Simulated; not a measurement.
# Br2Pt4, a composed functional: a self-consistent calculation at fixed positions

Program: an electronic-structure code (development build), plane waves with its own PAW datasets. The cell is a known structure type with other elements put in, then strained and with its atoms displaced. It was generated, and needn't be a real material.

## Input

Lengths are in Å, energies in eV and positions fractional. Keys for the starting density, mixing and convergence are left out.

```yaml
crystal:
  lattice:
    - [-0.049715, 3.857851, 3.843233]
    - [3.729892, 0.170527, 3.622992]
    - [3.865351, 3.773069, 0.035068]
  atoms:
    - { symbol: Br, position: [0.980452, 0.005681, 0.969639] }
    - { symbol: Br, position: [0.282458, 0.252049, 0.228467] }
    - { symbol: Pt, position: [0.632872, 0.62904, 0.635549] }
    - { symbol: Pt, position: [0.172876, 0.639994, 0.598489] }
    - { symbol: Pt, position: [0.608866, 0.608742, 0.11069] }
    - { symbol: Pt, position: [0.631635, 0.122226, 0.632332] }
kpoints:
  mp_grid: { grid: [2, 3, 3], shift: [0, 0, 0] }
magnetization:
  spin_polarized: false
scf:
  occupations: { method: fermi_dirac }
hamiltonian:
  pseudopotentials: { kind: paw }
  xc: { exchange: pbe, correlation: pbe, exx: { coeff: 0.257 } }
basis:
  ecutwfc: 420
```

## Result

The hybrid ran on the mesh above. Its free energy and density were then corrected to a 4×4×4 mesh, by adding the change that a PBE run showed between the two meshes.

- Free energy: -55653.5910 eV per cell, -9275.5985 eV per atom (its zero depends on the PAW datasets)
- Valence electrons: 86
- k-points at the start of the run: 10
- Spin: not polarised

Electrons near each atom are the smooth valence density's integral over a sphere (radii in Å: Br 1.40, Pt 1.40). The spheres may overlap, only waves up to 11 Å⁻¹ are summed, and the values aren't ionic charges.

| Atom | Electrons |
|---|---|
| Br 1 | 6.00 |
| Br 2 | 6.01 |
| Pt 3 | 17.11 |
| Pt 4 | 17.02 |
| Pt 5 | 17.14 |
| Pt 6 | 17.19 |

Long-wave Fourier components of the smooth valence density, as its integral over the cell times exp(-iG·r), in electrons:

| h k l | d, Å | Re | Im |
|---|---|---|---|
| 1 0 0 | 4.473 | -19.8 | 13.3 |
| 1 1 1 | 4.395 | -13.1 | -14.8 |
| 0 0 1 | 4.334 | -14.2 | 16.3 |
| 0 1 0 | 4.132 | -14.5 | 15.0 |
| 0 1 1 | 3.818 | -2.37 | -0.01 |
| 1 0 1 | 3.723 | -3.49 | 1.18 |
| 1 1 0 | 3.706 | 6.92 | 0.48 |
| 1 0 -1 | 2.729 | 5.34 | 3.72 |
| 2 1 1 | 2.722 | 4.97 | 9.84 |
| 1 1 2 | 2.700 | 5.02 | -2.19 |
| 1 -1 0 | 2.632 | 4.28 | 2.28 |
| 1 2 1 | 2.595 | 2.97 | 2.98 |
| 0 1 -1 | 2.540 | 3.48 | -3.35 |
| 0 1 2 | 2.324 | 9.53 | 15.4 |

This state isn't known to be the ground state.
